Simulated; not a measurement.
# Hf2Ge2Te8, a composed functional: a self-consistent calculation at fixed positions

Program: an electronic-structure code (development build), plane waves with its own PAW datasets. The cell is strained, with displaced atoms. It was generated, and needn't be a real material.

## Input

Lengths are in Å, energies in eV and positions fractional. Keys for the starting density, mixing and convergence are left out.

```yaml
crystal:
  lattice:
    - [4.065115, -0.039256, 0.051458]
    - [2.111242, -7.976568, 0.153491]
    - [-0.14189, 0.175759, -10.945627]
  atoms:
    - { symbol: Hf, position: [0.661493, 0.700929, 0.766624] }
    - { symbol: Hf, position: [0.359547, 0.305003, 0.272534] }
    - { symbol: Ge, position: [0.228493, 0.549548, 0.46446] }
    - { symbol: Ge, position: [0.775462, 0.458917, 0.95867] }
    - { symbol: Te, position: [0.023611, 0.966152, 0.742174] }
    - { symbol: Te, position: [0.973348, 0.028952, 0.244908] }
    - { symbol: Te, position: [0.095308, 0.7996, 0.963575] }
    - { symbol: Te, position: [0.913063, 0.200813, 0.456364] }
    - { symbol: Te, position: [0.292968, 0.447471, 0.694857] }
    - { symbol: Te, position: [0.730396, 0.560221, 0.192485] }
    - { symbol: Te, position: [0.373252, 0.242682, 0.995553] }
    - { symbol: Te, position: [0.613263, 0.764728, 0.498967] }
kpoints:
  mp_grid: { grid: [5, 3, 2], shift: [0.5, 0.5, 0.0] }
magnetization:
  spin_polarized: false
scf:
  occupations: { method: fermi_dirac }
  lower_state_search: "off"
hamiltonian:
  pseudopotentials: { kind: paw }
  xc: { exchange: r2scan, correlation: pbe }
basis:
  ecutwfc: 500
```

## Result

- Free energy: -96028.0690 eV per cell, -8002.3391 eV per atom (its zero depends on the PAW datasets)
- Energy extrapolated to zero smearing: -96028.0671 eV per cell
- Valence electrons: 208
- k-points at the start of the run: 16
- Spin: not polarised

Electrons near each atom are the smooth valence density's integral over a sphere (radii in Å: Hf 1.40, Ge 1.40, Te 1.40). The spheres may overlap, only waves up to 11 Å⁻¹ are summed, and the values aren't ionic charges.

| Atom | Electrons |
|---|---|
| Hf 1 | 23.79 |
| Hf 2 | 23.78 |
| Ge 3 | 12.87 |
| Ge 4 | 12.84 |
| Te 5 | 14.11 |
| Te 6 | 14.14 |
| Te 7 | 14.09 |
| Te 8 | 14.16 |
| Te 9 | 14.21 |
| Te 10 | 14.18 |
| Te 11 | 14.14 |
| Te 12 | 14.17 |

Long-wave Fourier components of the smooth valence density, as the integral over the cell of the density times exp(-iG·r), in electrons:

| h k l | d, Å | Re | Im |
|---|---|---|---|
| 0 0 1 | 10.939 | -0.90 | 0.32 |
| 0 1 0 | 7.953 | -28.5 | 1.99 |
| 0 1 -1 | 6.532 | 44.2 | -0.26 |
| 0 1 1 | 6.338 | -45.1 | -0.73 |
| 0 0 2 | 5.469 | -19.0 | 16.6 |
| 0 1 -2 | 4.575 | -7.91 | -3.38 |
| 0 1 2 | 4.441 | -1.21 | 2.78 |
| 0 2 0 | 3.976 | -16.2 | 1.09 |
| 1 1 0 | 3.955 | -0.40 | 1.99 |
| 1 0 0 | 3.919 | 0.23 | 0.84 |
| 0 2 -1 | 3.776 | 4.72 | 12.2 |
| 1 1 -1 | 3.759 | -13.0 | -2.20 |
| 1 0 -1 | 3.709 | 11.3 | 5.45 |
| 0 2 1 | 3.700 | -3.59 | 12.2 |

This state isn't known to be the ground state.
